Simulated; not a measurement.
# Mn2C2O6, r2SCAN: a self-consistent calculation at fixed positions

Program: an electronic-structure code (development build), plane waves with its own PAW datasets. The cell is a known structure type with other elements put in, at an estimated volume. It was generated, and needn't be a real material.

## Input

Lengths are in Å, energies in eV and positions fractional. Keys for the starting density, mixing and convergence are left out.

```yaml
crystal:
  lattice:
    - [2.21921997, 3.84380147, 0.0]
    - [-2.21921997, 3.84380147, 0.0]
    - [0.0, -2.56253465, 4.277077]
  atoms:
    - { symbol: Mn, position: [0.0, 0.0, 0.0], spin: 4.5 }
    - { symbol: Mn, position: [0.5, 0.5, 0.5], spin: -4.5 }
    - { symbol: C, position: [0.25, 0.25, 0.75] }
    - { symbol: C, position: [0.75, 0.75, 0.25] }
    - { symbol: O, position: [0.539, 0.961, 0.75] }
    - { symbol: O, position: [0.25, 0.539, 0.75] }
    - { symbol: O, position: [0.961, 0.25, 0.75] }
    - { symbol: O, position: [0.461, 0.039, 0.25] }
    - { symbol: O, position: [0.75, 0.461, 0.25] }
    - { symbol: O, position: [0.039, 0.75, 0.25] }
kpoints:
  mp_grid: { grid: [5, 5, 4], shift: [0.0, 0.0, 0.5] }
magnetization:
  spin_polarized: true
  magnetic_field: -23.09
scf:
  occupations: { method: fermi_dirac, width: 0.0308 }
hamiltonian:
  pseudopotentials: { kind: paw }
  xc: r2scan
basis:
  ecutwfc: 500
```

## Result

- Free energy: -11719.4799 eV per cell, -1171.9480 eV per atom (its zero depends on the PAW datasets)
- Energy extrapolated to zero smearing: -11719.4799 eV per cell
- Valence electrons: 74
- k-points at the start of the run: 50
- Spin: collinear
- Total spin moment of the cell: about 0.0 μB

Electrons near each atom are the smooth valence density's integral over a sphere (radii in Å: Mn 1.40, C 1.06, O 0.95). The spheres may overlap, only waves up to 11 Å⁻¹ are summed, and the values aren't ionic charges. The spin moments are the program's own, from other spheres that don't overlap.

| Atom | Electrons | Spin moment, μB |
|---|---|---|
| Mn 1 | 15.81 | 3.66 |
| Mn 2 | 15.81 | -3.66 |
| C 3 | 6.06 | 0.00 |
| C 4 | 6.06 | 0.00 |
| O 5 | 6.16 | 0.00 |
| O 6 | 6.16 | 0.00 |
| O 7 | 6.16 | 0.00 |
| O 8 | 6.16 | 0.00 |
| O 9 | 6.16 | 0.00 |
| O 10 | 6.16 | 0.00 |

Long-wave Fourier components of the smooth valence density, as its integral over the cell times exp(-iG·r), in electrons:

| h k l | d, Å | Re | Im |
|---|---|---|---|
| 1 0 -1 | 3.297 | 12.6 | 0.00 |
| 0 1 -1 | 3.297 | 12.6 | 0.00 |
| 1 1 0 | 3.297 | 12.6 | 0.00 |
| 1 0 1 | 2.463 | 25.4 | 0.00 |
| 0 1 1 | 2.463 | 25.4 | 0.00 |
| 1 1 -2 | 2.463 | 25.4 | 0.00 |
| 2 1 -1 | 2.219 | 9.89 | 0.00 |
| 1 -1 0 | 2.219 | 9.89 | 0.00 |
| 1 2 -1 | 2.219 | 9.89 | 0.00 |
| 0 0 2 | 2.139 | -6.35 | 0.00 |
| 2 1 0 | 1.970 | 14.6 | 0.00 |
| 2 1 -2 | 1.970 | -14.6 | 0.00 |
| 1 2 0 | 1.970 | -14.6 | 0.00 |
| 1 -1 1 | 1.970 | -14.6 | 0.00 |

This state isn't known to be the ground state.
